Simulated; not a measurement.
# Ti2O2Br3Tl, r2SCAN +U: a self-consistent calculation at fixed positions

Program: an electronic-structure code (development build), plane waves with its own PAW datasets. The cell is a stack of two films. It was generated, and needn't be a real material.

## Input

Lengths are in Å, energies in eV and positions fractional. Keys for the starting density, mixing and convergence are left out.

```yaml
crystal:
  lattice:
    - [3.954914, 0.020406, -0.044296]
    - [0.019617, 3.737307, 0.093352]
    - [-0.142769, 0.312965, 12.727616]
  atoms:
    - { symbol: Ti, position: [0.948415, 0.958743, 0.206368] }
    - { symbol: Ti, position: [0.367001, 0.488903, 0.069854] }
    - { symbol: O, position: [0.903951, 0.43731, 0.098101] }
    - { symbol: O, position: [0.372031, 0.981199, 0.165894] }
    - { symbol: Br, position: [0.879949, 0.485968, 0.348238] }
    - { symbol: Br, position: [0.319914, 0.997198, 0.558518] }
    - { symbol: Tl, position: [0.549621, 0.27734, 0.909475] }
    - { symbol: Br, position: [0.069225, 0.753305, 0.729922] }
kpoints:
  mp_grid: { grid: [5, 5, 2], shift: [0.0, 0.0, 0.0] }
magnetization:
  spin_polarized: false
scf:
  occupations: { method: fermi_dirac }
  lower_state_search: "off"
hamiltonian:
  pseudopotentials: { kind: paw }
  xc: r2scan
  hubbard: { projectors: atomic, sites: [{ species: Ti, l: d, u_eff: 3.33 }] }
basis:
  ecutwfc: 500
```

## Result

- Free energy: -25980.0097 eV per cell, -3247.5012 eV per atom (its zero depends on the PAW datasets)
- Energy extrapolated to zero smearing: -25979.9049 eV per cell
- Valence electrons: 70
- k-points at the start of the run: 26
- Spin: not polarised

Electrons near each atom are the smooth valence density's integral over a sphere (radii in Å: Ti 1.40, O 0.95, Br 1.40, Tl 1.40). The spheres may overlap, only waves up to 11 Å⁻¹ are summed, and the values aren't ionic charges.

| Atom | Electrons |
|---|---|
| Ti 1 | 11.25 |
| Ti 2 | 11.29 |
| O 3 | 5.77 |
| O 4 | 5.81 |
| Br 5 | 6.12 |
| Br 6 | 5.93 |
| Tl 7 | 11.32 |
| Br 8 | 5.94 |

Eigenvalues of the Hubbard occupation matrices (for one spin):

- Ti 1 3d: 0.19 0.24 0.34 0.41 0.53
- Ti 2 3d: 0.15 0.19 0.26 0.39 0.81

Long-wave Fourier components of the smooth valence density, as its integral over the cell times exp(-iG·r), in electrons:

| h k l | d, Å | Re | Im |
|---|---|---|---|
| 0 0 1 | 12.713 | 20.8 | -14.2 |
| 0 0 2 | 6.357 | -1.59 | -13.6 |
| 0 0 3 | 4.238 | -8.17 | 0.09 |
| 1 0 0 | 3.954 | -0.27 | -4.51 |
| 1 0 -1 | 3.800 | -10.9 | 8.09 |
| 1 0 1 | 3.751 | -6.58 | -8.72 |
| 0 1 0 | 3.734 | -1.50 | -4.47 |
| 0 1 1 | 3.632 | -7.60 | -10.3 |
| 0 1 -1 | 3.535 | -10.4 | -6.31 |
| 1 0 -2 | 3.392 | -4.56 | 0.70 |
| 1 0 2 | 3.324 | -24.8 | -8.54 |
| 0 1 2 | 3.292 | -5.03 | -13.5 |
| 0 0 4 | 3.178 | -7.96 | 2.25 |
| 0 1 -2 | 3.152 | -18.5 | -4.64 |

This state isn't known to be the ground state.
